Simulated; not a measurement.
# CdCrF6, r2SCAN +U: a self-consistent calculation at fixed positions

Program: an electronic-structure code (development build), plane waves with its own PAW datasets. The cell is strained, with displaced atoms. It was generated, and needn't be a real material.

## Input

Lengths are in Å, energies in eV and positions fractional. Keys for the starting density, mixing and convergence are left out.

```yaml
crystal:
  lattice:
    - [2.567183, 4.451588, 0.036486]
    - [-2.590273, 4.46492, -0.003076]
    - [0.043808, -2.954563, 4.717755]
  atoms:
    - { symbol: Cd, position: [0.478805, 0.493237, 0.487252] }
    - { symbol: Cr, position: [0.998644, 0.011136, 0.004542] }
    - { symbol: F, position: [0.222899, 0.628895, 0.778011] }
    - { symbol: F, position: [0.930389, 0.196358, 0.769073] }
    - { symbol: F, position: [0.638806, 0.91608, 0.783053] }
    - { symbol: F, position: [0.785908, 0.376879, 0.246718] }
    - { symbol: F, position: [0.088344, 0.762544, 0.225691] }
    - { symbol: F, position: [0.367042, 0.068999, 0.219319] }
kpoints:
  mp_grid: { grid: [4, 4, 4], shift: [0.5, 0.5, 0.5] }
magnetization:
  spin_polarized: true
scf:
  occupations: { method: fermi_dirac, width: 0.0183 }
hamiltonian:
  pseudopotentials: { kind: paw }
  xc: r2scan
  hubbard:
    projectors: all-electron-ortho-atomic
    sites:
      - { species: Cr, l: d, u_eff: 5.49 }
      - { species: F, l: p, u_eff: 0.0 }
    v: [{ species: [Cr, F], l: [d, p], v: 1.15, r_cut: 2.136 }]
basis:
  ecutwfc: 500
```

## Result

- Free energy: -16510.4287 eV per cell, -2063.8036 eV per atom (its zero depends on the PAW datasets)
- Energy extrapolated to zero smearing: -16510.4287 eV per cell
- Valence electrons: 76
- k-points at the start of the run: 32
- Spin: collinear
- Total spin moment of the cell: about 2.0 μB

Electrons near each atom are the smooth valence density's integral over a sphere (radii in Å: Cd 1.40, Cr 1.40, F 0.96). The spheres may overlap, only waves up to 11 Å⁻¹ are summed, and the values aren't ionic charges. The spin moments are the program's own, from other spheres that don't overlap.

| Atom | Electrons | Spin moment, μB |
|---|---|---|
| Cd 1 | 18.57 | 0.00 |
| Cr 2 | 14.73 | 1.66 |
| F 3 | 6.74 | 0.00 |
| F 4 | 6.74 | -0.02 |
| F 5 | 6.72 | -0.02 |
| F 6 | 6.74 | 0.01 |
| F 7 | 6.74 | -0.02 |
| F 8 | 6.75 | -0.01 |

Long-wave Fourier components of the smooth valence density, as its integral over the cell times exp(-iG·r), in electrons:

| h k l | d, Å | Re | Im |
|---|---|---|---|
| 0 0 1 | 4.728 | 0.31 | -1.73 |
| 1 0 0 | 4.270 | 0.19 | -2.61 |
| 0 1 0 | 4.255 | -0.37 | -0.35 |
| 1 1 -1 | 4.244 | -0.25 | -1.85 |
| 0 1 -1 | 3.801 | 29.4 | -1.41 |
| 1 1 0 | 3.787 | 28.4 | 1.98 |
| 1 0 -1 | 3.743 | 28.0 | 0.01 |
| 1 0 1 | 2.798 | 18.7 | 1.82 |
| 0 1 1 | 2.766 | 20.5 | 2.90 |
| 1 1 -2 | 2.765 | 19.1 | -0.19 |
| 1 2 -1 | 2.581 | 5.78 | -1.06 |
| 1 -1 0 | 2.579 | 6.66 | 2.47 |
| 2 1 -1 | 2.569 | 6.10 | 2.39 |
| 0 1 -2 | 2.406 | -6.22 | 1.49 |

This state isn't known to be the ground state.
